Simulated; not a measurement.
# Hg4Br4Ag4S4, PBE: a self-consistent calculation at fixed positions

Program: an electronic-structure code (development build), plane waves with its own PAW datasets. The cell is a slab in vacuum. It was generated, and needn't be a real material.

## Input

Lengths are in Å, energies in eV and positions fractional. Keys for the starting density, mixing and convergence are left out.

```yaml
crystal:
  lattice:
    - [9.403368, 0.0, 0.0]
    - [-0.031693, -9.178466, 0.0]
    - [0.0, 0.0, 19.5404379]
  atoms:
    - { symbol: Hg, position: [0.252822, 0.782912, 0.56178053] }
    - { symbol: Hg, position: [0.774891, 0.233597, 0.56449647] }
    - { symbol: Br, position: [0.237633, 0.003875, 0.44216224] }
    - { symbol: Br, position: [0.761287, 0.023692, 0.43750328] }
    - { symbol: Br, position: [0.256374, 0.485891, 0.44766977] }
    - { symbol: Br, position: [0.727043, 0.53193, 0.43499537] }
    - { symbol: Ag, position: [0.105729, 0.19319, 0.44801924] }
    - { symbol: Ag, position: [0.412754, 0.196756, 0.44241138] }
    - { symbol: Ag, position: [0.588582, 0.795178, 0.45589819] }
    - { symbol: Ag, position: [0.908232, 0.811605, 0.4577228] }
    - { symbol: S, position: [0.994752, 0.747467, 0.55661341] }
    - { symbol: S, position: [0.501815, 0.718952, 0.56487718] }
    - { symbol: S, position: [0.508281, 0.225174, 0.56401873] }
    - { symbol: S, position: [0.990184, 0.268191, 0.56500463] }
    - { symbol: Hg, position: [0.992536, 0.499006, 0.55098582] }
    - { symbol: Hg, position: [0.515087, 0.503797, 0.54343413] }
kpoints:
  mp_grid: { grid: [2, 2, 1], shift: [0.0, 0.5, 0.0] }
magnetization:
  spin_polarized: false
scf:
  occupations: { method: fermi_dirac, width: 0.0395 }
  lower_state_search: "off"
hamiltonian:
  pseudopotentials: { kind: paw }
  xc: pbe
efield:
  axis: 3
  dipole_correction: true
basis:
  ecutwfc: 420
```

## Result

- Free energy: -100355.0532 eV per cell, -6272.1908 eV per atom (its zero depends on the PAW datasets)
- Energy extrapolated to zero smearing: -100355.0532 eV per cell
- Valence electrons: 208
- k-points at the start of the run: 2
- Spin: not polarised

Electrons near each atom are the smooth valence density's integral over a sphere (radii in Å: Hg 1.40, Br 1.40, Ag 1.40, S 1.32). The spheres may overlap, only waves up to 11 Å⁻¹ are summed, and the values aren't ionic charges.

| Atom | Electrons |
|---|---|
| Hg 1 | 18.55 |
| Hg 2 | 18.87 |
| Br 3 | 6.48 |
| Br 4 | 6.14 |
| Br 5 | 6.02 |
| Br 6 | 6.04 |
| Ag 7 | 18.24 |
| Ag 8 | 18.00 |
| Ag 9 | 18.00 |
| Ag 10 | 18.22 |
| S 11 | 5.58 |
| S 12 | 5.85 |
| S 13 | 5.21 |
| S 14 | 6.00 |
| Hg 15 | 18.89 |
| Hg 16 | 18.89 |

Long-wave Fourier components of the smooth valence density, as the integral over the cell of the density times exp(-iG·r), in electrons:

| h k l | d, Å | Re | Im |
|---|---|---|---|
| 0 0 1 | 19.540 | -193 | 3.01 |
| 0 0 2 | 9.770 | 152 | -4.57 |
| 1 0 0 | 9.403 | 0.94 | 2.12 |
| 0 1 0 | 9.178 | -8.70 | -0.30 |
| 1 0 1 | 8.473 | -3.23 | 0.75 |
| 1 0 -1 | 8.473 | 1.47 | -4.82 |
| 0 1 1 | 8.308 | 6.63 | -16.9 |
| 0 1 -1 | 8.308 | 10.2 | 15.6 |
| 1 0 2 | 6.775 | 4.89 | -3.01 |
| 1 0 -2 | 6.775 | -3.49 | 6.74 |
| 0 1 2 | 6.690 | -4.56 | 33.4 |
| 0 1 -2 | 6.690 | -10.8 | -26.7 |
| 1 -1 0 | 6.580 | 4.50 | -1.60 |
| 1 1 0 | 6.557 | 1.30 | -7.93 |

This state isn't known to be the ground state.
